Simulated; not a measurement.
# Ag2Se2K2Tl3Y3Mg3, a composed functional: a self-consistent calculation at fixed positions

Program: an electronic-structure code (development build), plane waves with its own PAW datasets. The cell is a stack of two films. It was generated, and needn't be a real material.

## Input

Lengths are in Å, energies in eV and positions fractional. Keys for the starting density, mixing and convergence are left out.

```yaml
crystal:
  lattice:
    - [4.624663, 0.002852, 0.012298]
    - [0.004721, 7.611197, 0.033347]
    - [0.032124, 0.052618, 11.789328]
  atoms:
    - { symbol: Ag, position: [0.880691, 0.566948, 0.081274] }
    - { symbol: Ag, position: [0.382699, 0.607191, 0.277314] }
    - { symbol: Se, position: [0.930136, 0.775193, 0.286912] }
    - { symbol: Se, position: [0.446968, 0.359676, 0.086807] }
    - { symbol: K, position: [0.878083, 0.251744, 0.283169] }
    - { symbol: K, position: [0.364574, 0.949488, 0.11964] }
    - { symbol: Tl, position: [0.152255, 0.424847, 0.518881] }
    - { symbol: Tl, position: [0.13294, 0.924516, 0.721398] }
    - { symbol: "Y", position: [0.633235, 0.700465, 0.598035] }
    - { symbol: "Y", position: [0.598789, 0.848489, 0.895554] }
    - { symbol: "Y", position: [0.641272, 0.213842, 0.671402] }
    - { symbol: Tl, position: [0.628378, 0.396048, 0.91265] }
    - { symbol: Mg, position: [0.164603, 0.567192, 0.765602] }
    - { symbol: Mg, position: [0.176853, 0.156154, 0.904312] }
    - { symbol: Mg, position: [0.084344, 0.069985, 0.487341] }
kpoints:
  mp_grid: { grid: [4, 3, 2], shift: [0.0, 0.5, 0.0] }
magnetization:
  spin_polarized: false
scf:
  occupations: { method: gaussian, width: 0.0332 }
  lower_state_search: "off"
hamiltonian:
  pseudopotentials: { kind: paw }
  xc: { exchange: r2scan, correlation: pbesol }
basis:
  ecutwfc: 500
```

## Result

- Free energy: -81087.8899 eV per cell, -5405.8593 eV per atom (its zero depends on the PAW datasets)
- Energy extrapolated to zero smearing: -81087.8886 eV per cell
- Valence electrons: 190
- k-points at the start of the run: 14
- Spin: not polarised

Electrons near each atom are the smooth valence density's integral over a sphere (radii in Å: Ag 1.40, Se 1.40, K 1.40, Tl 1.40, Y 1.40, Mg 1.40). The spheres may overlap, only waves up to 11 Å⁻¹ are summed, and the values aren't ionic charges.

| Atom | Electrons |
|---|---|
| Ag 1 | 18.07 |
| Ag 2 | 18.01 |
| Se 3 | 15.04 |
| Se 4 | 15.43 |
| K 5 | 7.87 |
| K 6 | 7.93 |
| Tl 7 | 11.41 |
| Tl 8 | 11.57 |
| Y 9 | 8.72 |
| Y 10 | 8.81 |
| Y 11 | 8.74 |
| Tl 12 | 11.70 |
| Mg 13 | 8.92 |
| Mg 14 | 8.96 |
| Mg 15 | 8.84 |

Long-wave Fourier components of the smooth valence density, as its integral over the cell times exp(-iG·r), in electrons:

| h k l | d, Å | Re | Im |
|---|---|---|---|
| 0 0 1 | 11.789 | 17.2 | -8.65 |
| 0 1 0 | 7.611 | -29.2 | 8.73 |
| 0 1 1 | 6.420 | 0.81 | 14.2 |
| 0 1 -1 | 6.369 | -27.5 | -26.0 |
| 0 0 2 | 5.894 | -10.8 | -11.8 |
| 0 1 2 | 4.680 | -7.00 | -17.7 |
| 0 1 -2 | 4.640 | -4.12 | -40.5 |
| 1 0 0 | 4.625 | 4.46 | -10.1 |
| 1 0 1 | 4.313 | -16.0 | 7.38 |
| 1 0 -1 | 4.297 | -23.3 | 12.2 |
| 1 1 0 | 3.954 | 6.75 | 1.86 |
| 1 -1 0 | 3.950 | 16.2 | -14.2 |
| 0 0 3 | 3.930 | 4.37 | 10.0 |
| 0 2 0 | 3.805 | 3.80 | -2.29 |

This state isn't known to be the ground state.
